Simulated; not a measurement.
# Al6Tm4Si4, a composed functional: a self-consistent calculation at fixed positions

Program: an electronic-structure code (development build), plane waves with its own PAW datasets. The cell is a slab in vacuum. It was generated, and needn't be a real material.

## Input

Lengths are in Å, energies in eV and positions fractional. Keys for the starting density, mixing and convergence are left out.

```yaml
crystal:
  lattice:
    - [5.442882, 0.0, 0.0]
    - [-0.157091, 7.916473, 0.0]
    - [0.0, 0.0, 15.640088]
  atoms:
    - { symbol: Al, position: [0.187016, 0.76502, 0.18284] }
    - { symbol: Al, position: [0.51846, 0.527335, 0.376868] }
    - { symbol: Tm, position: [0.459536, 0.506871, 0.173873] }
    - { symbol: Tm, position: [0.66653, 0.191869, 0.362055] }
    - { symbol: Tm, position: [0.971191, 0.159166, 0.153763] }
    - { symbol: Tm, position: [0.171806, 0.859906, 0.354852] }
    - { symbol: Al, position: [0.719487, 0.761529, 0.09397] }
    - { symbol: Al, position: [0.977127, 0.491207, 0.278903] }
    - { symbol: Al, position: [0.497426, 0.059509, 0.059293] }
    - { symbol: Al, position: [0.716987, 0.775731, 0.259524] }
    - { symbol: Si, position: [0.224482, 0.381973, 0.020056] }
    - { symbol: Si, position: [0.496925, 0.097299, 0.230713] }
    - { symbol: Si, position: [0.965321, 0.478982, 0.108639] }
    - { symbol: Si, position: [0.234527, 0.248042, 0.315792] }
kpoints:
  mp_grid: { grid: [4, 3, 1], shift: [0.0, 0.5, 0.0] }
magnetization:
  spin_polarized: false
scf:
  occupations: { method: fermi_dirac }
  lower_state_search: "off"
hamiltonian:
  pseudopotentials: { kind: paw }
  xc: { exchange: { pbe: 0.76, rpw86: 0.24 }, correlation: pbe }
basis:
  ecutwfc: 420
```

## Result

- Free energy: -57501.9017 eV per cell, -4107.2787 eV per atom (its zero depends on the PAW datasets)
- Energy extrapolated to zero smearing: -57501.1395 eV per cell
- Valence electrons: 126
- k-points at the start of the run: 7
- Spin: not polarised

Electrons near each atom are the smooth valence density's integral over a sphere (radii in Å: Al 1.40, Tm 1.40, Si 1.40). The spheres may overlap, only waves up to 11 Å⁻¹ are summed, and the values aren't ionic charges.

| Atom | Electrons |
|---|---|
| Al 1 | 2.13 |
| Al 2 | 1.89 |
| Tm 3 | 21.10 |
| Tm 4 | 21.18 |
| Tm 5 | 20.94 |
| Tm 6 | 20.88 |
| Al 7 | 2.00 |
| Al 8 | 2.14 |
| Al 9 | 1.79 |
| Al 10 | 2.12 |
| Si 11 | 3.21 |
| Si 12 | 3.58 |
| Si 13 | 3.63 |
| Si 14 | 3.57 |

Long-wave Fourier components of the smooth valence density, as its integral over the cell times exp(-iG·r), in electrons:

| h k l | d, Å | Re | Im |
|---|---|---|---|
| 0 0 1 | 15.640 | 4.05 | -96.7 |
| 0 1 0 | 7.917 | 6.38 | -22.1 |
| 0 0 2 | 7.820 | -34.1 | -0.15 |
| 0 1 1 | 7.063 | -32.5 | -11.6 |
| 0 1 -1 | 7.063 | -0.65 | -1.67 |
| 0 1 2 | 5.563 | -7.59 | 27.9 |
| 0 1 -2 | 5.563 | 9.34 | -21.1 |
| 1 0 0 | 5.442 | -1.61 | -4.36 |
| 0 0 3 | 5.213 | 0.44 | -20.5 |
| 1 0 1 | 5.140 | 1.35 | 0.70 |
| 1 0 -1 | 5.140 | 7.44 | -3.38 |
| 1 -1 0 | 4.527 | -0.87 | 2.89 |
| 1 0 2 | 4.467 | 4.34 | -2.68 |
| 1 0 -2 | 4.467 | 2.87 | 7.19 |

This state isn't known to be the ground state.
